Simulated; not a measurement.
# P4Cs2O, PBE: a self-consistent calculation at fixed positions

Program: an electronic-structure code (development build), plane waves with its own PAW datasets. The cell is a known structure type with other elements put in, at an estimated volume. It was generated, and needn't be a real material.

## Input

Lengths are in Å, energies in eV and positions fractional. Keys for the starting density, mixing and convergence are left out.

```yaml
crystal:
  lattice:
    - [0.0, 4.725474, 0.0]
    - [4.725474, 0.0, 0.0]
    - [2.362737, 2.362737, -7.319791]
  atoms:
    - { symbol: P, position: [0.15, 0.15, 0.7] }
    - { symbol: P, position: [0.85, 0.85, 0.3] }
    - { symbol: Cs, position: [0.36, 0.36, 0.28] }
    - { symbol: Cs, position: [0.64, 0.64, 0.72] }
    - { symbol: P, position: [0.5, 0.0, 0.0] }
    - { symbol: P, position: [0.0, 0.5, 0.0] }
    - { symbol: O, position: [0.0, 0.0, 0.0] }
kpoints:
  mp_grid: { grid: [4, 4, 3], shift: [0.5, 0.5, 0.5] }
magnetization:
  spin_polarized: false
scf:
  occupations: { method: fermi_dirac, width: 0.0375 }
  lower_state_search: "off"
hamiltonian:
  pseudopotentials: { kind: paw }
  xc: pbe
basis:
  ecutwfc: 420
```

## Result

- Free energy: -14922.8318 eV per cell, -2131.8331 eV per atom (its zero depends on the PAW datasets)
- Energy extrapolated to zero smearing: -14922.8109 eV per cell
- Valence electrons: 44
- k-points at the start of the run: 16
- Spin: not polarised

Electrons near each atom are the smooth valence density's integral over a sphere (radii in Å: P 1.39, Cs 1.40, O 0.95). The spheres may overlap, only waves up to 11 Å⁻¹ are summed, and the values aren't ionic charges.

| Atom | Electrons |
|---|---|
| P 1 | 4.04 |
| P 2 | 4.04 |
| Cs 3 | 6.78 |
| Cs 4 | 6.78 |
| P 5 | 4.01 |
| P 6 | 4.01 |
| O 7 | 5.45 |

Long-wave Fourier components of the smooth valence density, as its integral over the cell times exp(-iG·r), in electrons:

| h k l | d, Å | Re | Im |
|---|---|---|---|
| 0 0 1 | 7.320 | 8.70 | 0.00 |
| 0 1 0 | 4.497 | 1.96 | 0.00 |
| 0 1 1 | 4.497 | 1.96 | 0.00 |
| 1 0 0 | 4.497 | 1.96 | 0.00 |
| 1 0 1 | 4.497 | 1.96 | 0.00 |
| 0 0 2 | 3.660 | -2.36 | 0.00 |
| 0 1 2 | 3.395 | 6.93 | 0.00 |
| 0 1 -1 | 3.395 | 6.92 | 0.00 |
| 1 0 2 | 3.395 | 6.93 | 0.00 |
| 1 0 -1 | 3.395 | 6.92 | 0.00 |
| 1 1 1 | 3.341 | 11.8 | 0.00 |
| 1 -1 0 | 3.341 | 11.7 | 0.00 |
| 1 1 0 | 3.040 | -1.32 | 0.00 |
| 1 1 2 | 3.040 | -1.32 | 0.00 |

This state isn't known to be the ground state.
